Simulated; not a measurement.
# Sr4Zn4As6, a composed functional: a self-consistent calculation at fixed positions

Program: an electronic-structure code (development build), plane waves with its own PAW datasets. The cell is strained, with displaced atoms. It was generated, and needn't be a real material.

## Input

Lengths are in Å, energies in eV and positions fractional. Keys for the starting density, mixing and convergence are left out.

```yaml
crystal:
  lattice:
    - [-0.023103, 4.41769, -0.056556]
    - [8.036936, -2.252647, 0.089585]
    - [-1.107531, 2.341929, -9.615736]
  atoms:
    - { symbol: Sr, position: [0.235409, 0.882218, 0.336188] }
    - { symbol: Sr, position: [0.748014, 0.10815, 0.636218] }
    - { symbol: Sr, position: [0.402556, 0.734632, 0.950019] }
    - { symbol: Sr, position: [0.623272, 0.242574, 0.059972] }
    - { symbol: Zn, position: [0.023112, 0.748814, 0.666892] }
    - { symbol: Zn, position: [0.967027, 0.231225, 0.300723] }
    - { symbol: Zn, position: [0.372843, 0.503349, 0.65769] }
    - { symbol: Zn, position: [0.60526, 0.543719, 0.360672] }
    - { symbol: As, position: [0.05133, 0.022223, 0.873874] }
    - { symbol: As, position: [0.973489, 0.962602, 0.135737] }
    - { symbol: As, position: [0.212544, 0.524391, 0.194606] }
    - { symbol: As, position: [0.865515, 0.502621, 0.793919] }
    - { symbol: As, position: [0.430212, 0.245009, 0.476701] }
    - { symbol: As, position: [0.587412, 0.746558, 0.553703] }
kpoints:
  mp_grid: { grid: [4, 3, 2], shift: [0.5, 0.5, 0.0] }
magnetization:
  spin_polarized: false
scf:
  occupations: { method: fermi_dirac }
  lower_state_search: "off"
hamiltonian:
  pseudopotentials: { kind: paw }
  xc: { exchange: r2scan, correlation: pbesol }
basis:
  ecutwfc: 500
```

## Result

- Free energy: -56803.3478 eV per cell, -4057.3820 eV per atom (its zero depends on the PAW datasets)
- Energy extrapolated to zero smearing: -56803.3457 eV per cell
- Valence electrons: 178
- k-points at the start of the run: 12
- Spin: not polarised

Electrons near each atom are the smooth valence density's integral over a sphere (radii in Å: Sr 1.40, Zn 1.40, As 1.40). The spheres may overlap, only waves up to 11 Å⁻¹ are summed, and the values aren't ionic charges.

| Atom | Electrons |
|---|---|
| Sr 1 | 8.09 |
| Sr 2 | 8.07 |
| Sr 3 | 8.05 |
| Sr 4 | 8.01 |
| Zn 5 | 11.33 |
| Zn 6 | 11.17 |
| Zn 7 | 11.47 |
| Zn 8 | 11.21 |
| As 9 | 14.06 |
| As 10 | 14.20 |
| As 11 | 14.13 |
| As 12 | 14.27 |
| As 13 | 14.23 |
| As 14 | 14.50 |

Long-wave Fourier components of the smooth valence density, as its integral over the cell times exp(-iG·r), in electrons:

| h k l | d, Å | Re | Im |
|---|---|---|---|
| 0 0 1 | 9.576 | -15.9 | 0.80 |
| 0 1 0 | 7.966 | -8.53 | 7.40 |
| 0 1 -1 | 6.525 | 30.1 | 2.90 |
| 0 1 1 | 5.790 | -0.95 | -5.15 |
| 0 0 2 | 4.788 | -13.3 | -9.01 |
| 0 1 -2 | 4.343 | 7.07 | -3.90 |
| 1 -1 1 | 4.214 | 3.44 | -1.84 |
| 1 0 0 | 4.153 | 8.46 | -2.98 |
| 1 0 1 | 4.141 | 18.7 | -2.51 |
| 1 -1 0 | 4.112 | 20.4 | 2.56 |
| 0 2 0 | 3.983 | 10.1 | -12.6 |
| 0 1 2 | 3.901 | 31.7 | -1.59 |
| 0 2 -1 | 3.846 | 22.0 | 2.53 |
| 1 -1 2 | 3.644 | 31.8 | -3.90 |

This state isn't known to be the ground state.
